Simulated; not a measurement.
# Fe2Cr4O8, PBE +U: a self-consistent calculation at fixed positions

Program: an electronic-structure code (development build), plane waves with its own PAW datasets. The cell is strained, with displaced atoms. It was generated, and needn't be a real material.

## Input

Lengths are in Å, energies in eV and positions fractional. Keys for the starting density, mixing and convergence are left out.

```yaml
crystal:
  lattice:
    - [-0.183128, 4.291773, 4.294868]
    - [4.087112, -0.135385, 4.247126]
    - [4.060453, 4.217372, -0.108727]
  atoms:
    - { symbol: Fe, position: [0.135509, 0.128473, 0.122365], spin: 4.0 }
    - { symbol: Fe, position: [0.85607, 0.857555, 0.902634], spin: -4.0 }
    - { symbol: Cr, position: [0.547135, 0.504056, 0.433357], spin: 3.0 }
    - { symbol: Cr, position: [0.967044, 0.526899, 0.489848], spin: -3.0 }
    - { symbol: Cr, position: [0.510501, 0.513119, 0.958351], spin: 3.0 }
    - { symbol: Cr, position: [0.458011, 0.028722, 0.518222], spin: -3.0 }
    - { symbol: O, position: [0.276175, 0.261753, 0.265362], spin: 0.0 }
    - { symbol: O, position: [0.258426, 0.770221, 0.767835], spin: 0.0 }
    - { symbol: O, position: [0.261639, 0.248155, 0.758807], spin: 0.0 }
    - { symbol: O, position: [0.711166, 0.324238, 0.753442], spin: 0.0 }
    - { symbol: O, position: [0.694755, 0.325262, 0.21263], spin: 0.0 }
    - { symbol: O, position: [0.761652, 0.751108, 0.746579], spin: 0.0 }
    - { symbol: O, position: [0.247147, 0.701093, 0.284906], spin: 0.0 }
    - { symbol: O, position: [0.756577, 0.733668, 0.249794], spin: 0.0 }
kpoints:
  mp_grid: { grid: [4, 4, 4], shift: [0.5, 0.5, 0.0] }
magnetization:
  spin_polarized: true
scf:
  occupations: { method: fermi_dirac }
hamiltonian:
  pseudopotentials: { kind: paw }
  xc: pbe
  hubbard:
    projectors: all-electron-ortho-atomic
    sites:
      - { species: Cr, l: d, u: 3.82, j: 0.8 }
      - { species: Fe, l: d, u: 7.42, j: 0.6 }
basis:
  ecutwfc: 420
```

## Result

- Free energy: -27000.5269 eV per cell, -1928.6091 eV per atom (its zero depends on the PAW datasets)
- Energy extrapolated to zero smearing: -27000.5268 eV per cell
- Valence electrons: 136
- k-points at the start of the run: 32
- Spin: collinear
- Total spin moment of the cell: about 0.0 μB

Electrons near each atom are the smooth valence density's integral over a sphere (radii in Å: Fe 1.40, Cr 1.40, O 0.95). The spheres may overlap, only waves up to 11 Å⁻¹ are summed, and the values aren't ionic charges. The spin moments are the program's own, from other spheres that don't overlap.

| Atom | Electrons | Spin moment, μB |
|---|---|---|
| Fe 1 | 15.66 | 3.14 |
| Fe 2 | 16.61 | -2.97 |
| Cr 3 | 14.37 | 2.04 |
| Cr 4 | 13.73 | -2.34 |
| Cr 5 | 14.75 | 1.95 |
| Cr 6 | 13.67 | -2.26 |
| O 7 | 5.76 | 0.00 |
| O 8 | 5.71 | 0.00 |
| O 9 | 5.75 | 0.01 |
| O 10 | 5.88 | 0.01 |
| O 11 | 5.87 | 0.06 |
| O 12 | 5.83 | -0.03 |
| O 13 | 5.71 | 0.02 |
| O 14 | 5.89 | -0.02 |

Long-wave Fourier components of the smooth valence density, as its integral over the cell times exp(-iG·r), in electrons:

| h k l | d, Å | Re | Im |
|---|---|---|---|
| 1 0 0 | 5.049 | -9.21 | 3.46 |
| 0 1 0 | 4.971 | -12.0 | 2.86 |
| 0 0 1 | 4.928 | -0.96 | -2.42 |
| 1 1 1 | 4.763 | 7.07 | 0.53 |
| 1 1 0 | 4.323 | -5.03 | -6.20 |
| 1 0 1 | 4.318 | -0.08 | 0.57 |
| 0 1 1 | 4.159 | 0.22 | 5.89 |
| 0 1 -1 | 3.079 | 21.9 | -3.90 |
| 1 -1 0 | 3.073 | 26.7 | -17.5 |
| 1 0 -1 | 3.055 | 19.6 | 2.40 |
| 2 1 1 | 3.031 | -24.0 | -4.14 |
| 1 2 1 | 2.943 | -23.3 | -1.80 |
| 1 1 2 | 2.924 | -23.6 | 9.00 |
| 1 -1 1 | 2.634 | 31.5 | 4.30 |

This state isn't known to be the ground state.
